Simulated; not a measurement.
# O6CoAuSr2, a composed functional: a self-consistent calculation at fixed positions

Program: an electronic-structure code (development build), plane waves with its own PAW datasets. The cell is a known structure type with other elements put in, then strained and with its atoms displaced. It was generated, and needn't be a real material.

## Input

Lengths are in Å, energies in eV and positions fractional. Keys for the starting density, mixing and convergence are left out.

```yaml
crystal:
  lattice:
    - [0.008356, 5.411889, -0.028432]
    - [5.810835, 0.008356, -0.10282]
    - [2.983078, 2.730442, -4.192087]
  atoms:
    - { symbol: O, position: [0.216646, 0.292436, 0.035418] }
    - { symbol: O, position: [0.288151, 0.781754, 0.989041] }
    - { symbol: O, position: [0.769632, 0.711917, 0.992864] }
    - { symbol: O, position: [0.669057, 0.241922, 0.023373] }
    - { symbol: Co, position: [0.989252, 0.993504, 0.023155] }
    - { symbol: Au, position: [0.491129, 0.486246, 0.009089] }
    - { symbol: Sr, position: [0.736157, 0.252609, 0.451065] }
    - { symbol: Sr, position: [0.235074, 0.748672, 0.494202] }
    - { symbol: O, position: [0.25851, 0.270336, 0.499467] }
    - { symbol: O, position: [0.740344, 0.723106, 0.506125] }
kpoints:
  mp_grid: { grid: [4, 4, 5], shift: [0.5, 0.5, 0.5] }
magnetization:
  spin_polarized: false
scf:
  occupations: { method: fermi_dirac }
  lower_state_search: "off"
hamiltonian:
  pseudopotentials: { kind: paw }
  xc:
    exchange: { pbe: { weight: 1.0, kappa: 0.45, mu: 0.1061 } }
    correlation: lda
basis:
  ecutwfc: 420
```

## Result

- Free energy: -28571.8930 eV per cell, -2857.1893 eV per atom (its zero depends on the PAW datasets)
- Energy extrapolated to zero smearing: -28571.7329 eV per cell
- Valence electrons: 92
- k-points at the start of the run: 40
- Spin: not polarised

Electrons near each atom are the smooth valence density's integral over a sphere (radii in Å: O 0.95, Co 1.39, Au 1.40, Sr 1.40). The spheres may overlap, only waves up to 11 Å⁻¹ are summed, and the values aren't ionic charges.

| Atom | Electrons |
|---|---|
| O 1 | 5.81 |
| O 2 | 5.62 |
| O 3 | 5.66 |
| O 4 | 5.88 |
| Co 5 | 16.43 |
| Au 6 | 19.45 |
| Sr 7 | 8.09 |
| Sr 8 | 8.01 |
| O 9 | 5.61 |
| O 10 | 5.61 |

Long-wave Fourier components of the smooth valence density, as its integral over the cell times exp(-iG·r), in electrons:

| h k l | d, Å | Re | Im |
|---|---|---|---|
| 0 1 1 | 4.830 | -4.73 | -1.77 |
| 0 1 0 | 4.672 | -3.45 | -0.76 |
| 1 0 1 | 4.546 | -0.66 | -0.95 |
| 1 0 0 | 4.504 | -2.94 | -0.28 |
| 0 0 1 | 4.124 | 25.9 | -6.14 |
| 1 1 1 | 3.965 | 25.5 | -1.63 |
| 1 -1 0 | 3.954 | 25.4 | -2.92 |
| 1 1 2 | 2.905 | 22.5 | 2.87 |
| 0 2 1 | 2.904 | 24.9 | 4.61 |
| 1 -1 -1 | 2.878 | 22.4 | 0.75 |
| 1 -1 1 | 2.831 | 22.2 | -1.55 |
| 1 1 0 | 2.814 | 21.6 | 3.56 |
| 2 0 1 | 2.706 | 23.2 | 1.60 |
| 0 1 2 | 2.520 | -2.31 | -1.10 |

This state isn't known to be the ground state.
